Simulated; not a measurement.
# In2Te4Ag2, PBE: a self-consistent calculation at fixed positions

Program: an electronic-structure code (development build), plane waves with its own PAW datasets. The cell matches entry 1509412 of the Crystallography Open Database, at 1.023 times its volume per atom.

## Input

Lengths are in Å, energies in eV and positions fractional. Keys for the starting density, mixing and convergence are left out.

```yaml
crystal:
  lattice:
    - [0.0, 6.516059, 0.0]
    - [6.516059, 0.0, 0.0]
    - [3.25803, 3.25803, -6.364271]
  atoms:
    - { symbol: In, position: [0.5, 0.5, 0.0] }
    - { symbol: In, position: [0.25, 0.75, 0.5] }
    - { symbol: Te, position: [0.375, 0.3868, 0.75] }
    - { symbol: Te, position: [0.6132, 0.125, 0.25] }
    - { symbol: Te, position: [0.875, 0.8632, 0.75] }
    - { symbol: Te, position: [0.1368, 0.625, 0.25] }
    - { symbol: Ag, position: [0.0, 0.0, 0.0] }
    - { symbol: Ag, position: [0.75, 0.25, 0.5] }
kpoints:
  mp_grid: { grid: [3, 3, 3], shift: [0.0, 0.0, 0.5] }
magnetization:
  spin_polarized: false
scf:
  occupations: { method: cold, width: 0.0372 }
  lower_state_search: "off"
hamiltonian:
  pseudopotentials: { kind: paw }
  xc: pbe
basis:
  ecutwfc: 420
```

## Result

- Free energy: -54298.7142 eV per cell, -6787.3393 eV per atom (its zero depends on the PAW datasets)
- Energy extrapolated to zero smearing: -54298.7142 eV per cell
- Valence electrons: 128
- k-points at the start of the run: 6
- Spin: not polarised

Electrons near each atom are the smooth valence density's integral over a sphere (radii in Å: In 1.40, Te 1.40, Ag 1.40). The spheres may overlap, only waves up to 11 Å⁻¹ are summed, and the values aren't ionic charges.

| Atom | Electrons |
|---|---|
| In 1 | 11.51 |
| In 2 | 11.51 |
| Te 3 | 14.17 |
| Te 4 | 14.17 |
| Te 5 | 14.17 |
| Te 6 | 14.17 |
| Ag 7 | 18.00 |
| Ag 8 | 18.00 |

Long-wave Fourier components of the smooth valence density, as its integral over the cell times exp(-iG·r), in electrons:

| h k l | d, Å | Re | Im |
|---|---|---|---|
| 0 1 0 | 5.800 | 4.58 | -4.58 |
| 0 1 1 | 5.800 | 4.58 | 4.58 |
| 1 0 0 | 5.800 | 4.58 | 4.58 |
| 1 0 1 | 5.800 | 4.58 | -4.58 |
| 1 1 0 | 3.732 | 46.6 | 44.2 |
| 1 1 2 | 3.732 | 46.6 | -44.2 |
| 1 -1 1 | 3.732 | 46.6 | 44.2 |
| 1 -1 -1 | 3.732 | 46.6 | -44.2 |
| 0 1 -1 | 3.555 | 6.69 | 6.69 |
| 0 1 2 | 3.555 | 6.69 | -6.69 |
| 1 0 2 | 3.555 | 6.69 | 6.69 |
| 1 0 -1 | 3.555 | 6.69 | -6.69 |
| 0 2 1 | 3.258 | 2.85 | 0.00 |
| 2 0 1 | 3.258 | 2.85 | 0.00 |

This state isn't known to be the ground state.
